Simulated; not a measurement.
# Y2K2S4, r2SCAN: a self-consistent calculation at fixed positions

Program: an electronic-structure code (development build), plane waves with its own PAW datasets. The cell is strained, with displaced atoms. It was generated, and needn't be a real material.

## Input

Lengths are in Å, energies in eV and positions fractional. Keys for the starting density, mixing and convergence are left out.

```yaml
crystal:
  lattice:
    - [6.08998, 3.549205, 0.088783]
    - [-2.016598, 3.526003, 0.033853]
    - [0.04312, -2.254866, 7.441758]
  atoms:
    - { symbol: "Y", position: [0.279053, 0.762775, 0.509691] }
    - { symbol: "Y", position: [0.741539, 0.202392, 0.501148] }
    - { symbol: K, position: [0.991311, 0.024639, 0.98218] }
    - { symbol: K, position: [0.516416, 0.57793, 0.988391] }
    - { symbol: S, position: [0.112648, 0.308243, 0.698392] }
    - { symbol: S, position: [0.58546, 0.91866, 0.702579] }
    - { symbol: S, position: [0.378503, 0.190579, 0.313812] }
    - { symbol: S, position: [0.898403, 0.638693, 0.295698] }
kpoints:
  mp_grid: { grid: [3, 5, 3], shift: [0.5, 0.0, 0.5] }
magnetization:
  spin_polarized: false
scf:
  occupations: { method: fermi_dirac }
  lower_state_search: "off"
hamiltonian:
  pseudopotentials: { kind: paw }
  xc: r2scan
basis:
  ecutwfc: 500
```

## Result

- Free energy: -14444.0833 eV per cell, -1805.5104 eV per atom (its zero depends on the PAW datasets)
- Energy extrapolated to zero smearing: -14444.0833 eV per cell
- Valence electrons: 64
- k-points at the start of the run: 23
- Spin: not polarised

Electrons near each atom are the smooth valence density's integral over a sphere (radii in Å: Y 1.40, K 1.40, S 1.32). The spheres may overlap, only waves up to 11 Å⁻¹ are summed, and the values aren't ionic charges.

| Atom | Electrons |
|---|---|
| Y 1 | 8.90 |
| Y 2 | 8.78 |
| K 3 | 7.85 |
| K 4 | 7.84 |
| S 5 | 5.39 |
| S 6 | 5.54 |
| S 7 | 5.44 |
| S 8 | 5.34 |

Long-wave Fourier components of the smooth valence density, as the integral over the cell of the density times exp(-iG·r), in electrons:

| h k l | d, Å | Re | Im |
|---|---|---|---|
| 0 0 1 | 7.471 | -9.94 | 2.17 |
| 1 0 0 | 6.988 | -2.13 | 0.07 |
| 1 0 -1 | 5.474 | 1.55 | 2.60 |
| 1 0 1 | 4.799 | 2.82 | 0.95 |
| 0 1 0 | 3.936 | 4.13 | -0.17 |
| 0 1 -1 | 3.903 | -3.02 | -0.54 |
| 0 0 2 | 3.736 | 12.8 | 1.67 |
| 2 0 0 | 3.494 | 2.96 | 1.29 |
| 1 0 -2 | 3.490 | -1.18 | 0.83 |
| 1 1 -1 | 3.474 | -0.91 | -5.82 |
| 1 -1 0 | 3.466 | -0.44 | 5.06 |
| 1 1 0 | 3.394 | 9.13 | -2.51 |
| 1 -1 1 | 3.345 | 9.99 | 0.58 |
| 2 0 -1 | 3.337 | 9.63 | -3.87 |

This state isn't known to be the ground state.
